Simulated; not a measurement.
# Ge2Lu2Pd2, r2SCAN: a self-consistent calculation at fixed positions

Program: an electronic-structure code (development build), plane waves with its own PAW datasets. The cell is a known structure type with other elements put in, at an estimated volume. It was generated, and needn't be a real material.

## Input

Lengths are in Å, energies in eV and positions fractional. Keys for the starting density, mixing and convergence are left out.

```yaml
crystal:
  lattice:
    - [4.216907, 0.0, 0.0]
    - [-2.108454, 3.651953, 0.0]
    - [0.0, 0.0, 6.852824]
  atoms:
    - { symbol: Ge, position: [0.3333, 0.6667, 0.2886] }
    - { symbol: Ge, position: [0.6666, 0.3333, 0.7886] }
    - { symbol: Lu, position: [0.0, 0.0, 0.9941] }
    - { symbol: Lu, position: [0.0, 0.0, 0.4941] }
    - { symbol: Pd, position: [0.3333, 0.6667, 0.7] }
    - { symbol: Pd, position: [0.6666, 0.3333, 0.2] }
kpoints:
  mp_grid: { grid: [5, 5, 3], shift: [0.0, 0.0, 0.5] }
magnetization:
  spin_polarized: false
scf:
  occupations: { method: fermi_dirac }
  lower_state_search: "off"
hamiltonian:
  pseudopotentials: { kind: paw }
  xc: r2scan
basis:
  ecutwfc: 500
```

## Result

- Free energy: -52070.0876 eV per cell, -8678.3479 eV per atom (its zero depends on the PAW datasets)
- Energy extrapolated to zero smearing: -52070.0207 eV per cell
- Valence electrons: 114
- k-points at the start of the run: 24
- Spin: not polarised

Electrons near each atom are the smooth valence density's integral over a sphere (radii in Å: Ge 1.40, Lu 1.40, Pd 1.40). The spheres may overlap, only waves up to 11 Å⁻¹ are summed, and the values aren't ionic charges.

| Atom | Electrons |
|---|---|
| Ge 1 | 13.35 |
| Ge 2 | 13.35 |
| Lu 3 | 23.00 |
| Lu 4 | 23.00 |
| Pd 5 | 17.65 |
| Pd 6 | 17.65 |

Long-wave Fourier components of the smooth valence density, as its integral over the cell times exp(-iG·r), in electrons:

| h k l | d, Å | Re | Im |
|---|---|---|---|
| 0 1 0 | 3.652 | 13.9 | 0.00 |
| 1 0 0 | 3.652 | 13.9 | -0.01 |
| 1 -1 0 | 3.652 | 13.9 | -0.01 |
| 0 0 2 | 3.426 | -2.37 | -2.60 |
| 0 1 1 | 3.223 | -3.31 | -10.8 |
| 0 1 -1 | 3.223 | 3.31 | -10.8 |
| 1 0 1 | 3.223 | 3.31 | 10.8 |
| 1 0 -1 | 3.223 | -3.31 | 10.8 |
| 1 -1 1 | 3.223 | -3.31 | -10.8 |
| 1 -1 -1 | 3.223 | 3.31 | -10.8 |
| 0 1 2 | 2.499 | 45.9 | 3.98 |
| 0 1 -2 | 2.499 | 45.9 | -3.98 |
| 1 0 2 | 2.499 | 45.9 | 3.99 |
| 1 0 -2 | 2.499 | 45.9 | -3.98 |

This state isn't known to be the ground state.
